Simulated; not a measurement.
# LuSi2Ru2, PBE: a self-consistent calculation at fixed positions

Program: an electronic-structure code (development build), plane waves with its own PAW datasets. The cell is disordered. It was generated, and needn't be a real material.

## Input

Lengths are in Å, energies in eV and positions fractional. Keys for the starting density, mixing and convergence are left out.

```yaml
crystal:
  lattice:
    - [3.668309, -0.964455, -0.140633]
    - [2.832333, 4.450746, 0.339517]
    - [-1.135886, -0.399261, 4.701574]
  atoms:
    - { symbol: Lu, position: [0.460988, 0.368536, 0.722912] }
    - { symbol: Si, position: [0.031333, 0.063747, 0.501541] }
    - { symbol: Si, position: [0.498939, 0.096286, 0.164455] }
    - { symbol: Ru, position: [0.098864, 0.790726, 0.073953] }
    - { symbol: Ru, position: [0.677502, 0.775376, 0.542145] }
kpoints:
  mp_grid: { grid: [5, 4, 4], shift: [0.5, 0.5, 0.0] }
magnetization:
  spin_polarized: false
scf:
  occupations: { method: fermi_dirac }
  lower_state_search: "off"
hamiltonian:
  pseudopotentials: { kind: paw }
  xc: pbe
basis:
  ecutwfc: 420
```

## Result

- Free energy: -27760.2489 eV per cell, -5552.0498 eV per atom (its zero depends on the PAW datasets)
- Energy extrapolated to zero smearing: -27760.1597 eV per cell
- Valence electrons: 65
- k-points at the start of the run: 40
- Spin: not polarised

Electrons near each atom are the smooth valence density's integral over a sphere (radii in Å: Lu 1.40, Si 1.40, Ru 1.40). The spheres may overlap, only waves up to 11 Å⁻¹ are summed, and the values aren't ionic charges.

| Atom | Electrons |
|---|---|
| Lu 1 | 23.11 |
| Si 2 | 4.01 |
| Si 3 | 3.72 |
| Ru 4 | 15.20 |
| Ru 5 | 15.28 |

Long-wave Fourier components of the smooth valence density, as its integral over the cell times exp(-iG·r), in electrons:

| h k l | d, Å | Re | Im |
|---|---|---|---|
| 0 1 0 | 5.030 | -4.52 | 7.68 |
| 0 0 1 | 4.700 | -5.67 | 16.2 |
| 0 1 -1 | 3.550 | -12.7 | 16.0 |
| 1 0 0 | 3.536 | -14.1 | -1.33 |
| 1 1 0 | 3.371 | 6.74 | 19.8 |
| 0 1 1 | 3.329 | 16.6 | -12.3 |
| 1 0 -1 | 3.168 | 13.5 | 7.60 |
| 1 1 -1 | 3.128 | 24.2 | 3.84 |
| 1 0 1 | 2.575 | 10.8 | -29.0 |
| 1 -1 0 | 2.573 | 16.8 | -11.6 |
| 0 2 0 | 2.515 | -15.2 | 20.9 |
| 1 1 1 | 2.467 | 0.73 | 7.54 |
| 1 2 0 | 2.390 | 2.68 | -14.4 |
| 1 -1 -1 | 2.383 | -14.2 | -24.4 |

This state isn't known to be the ground state.
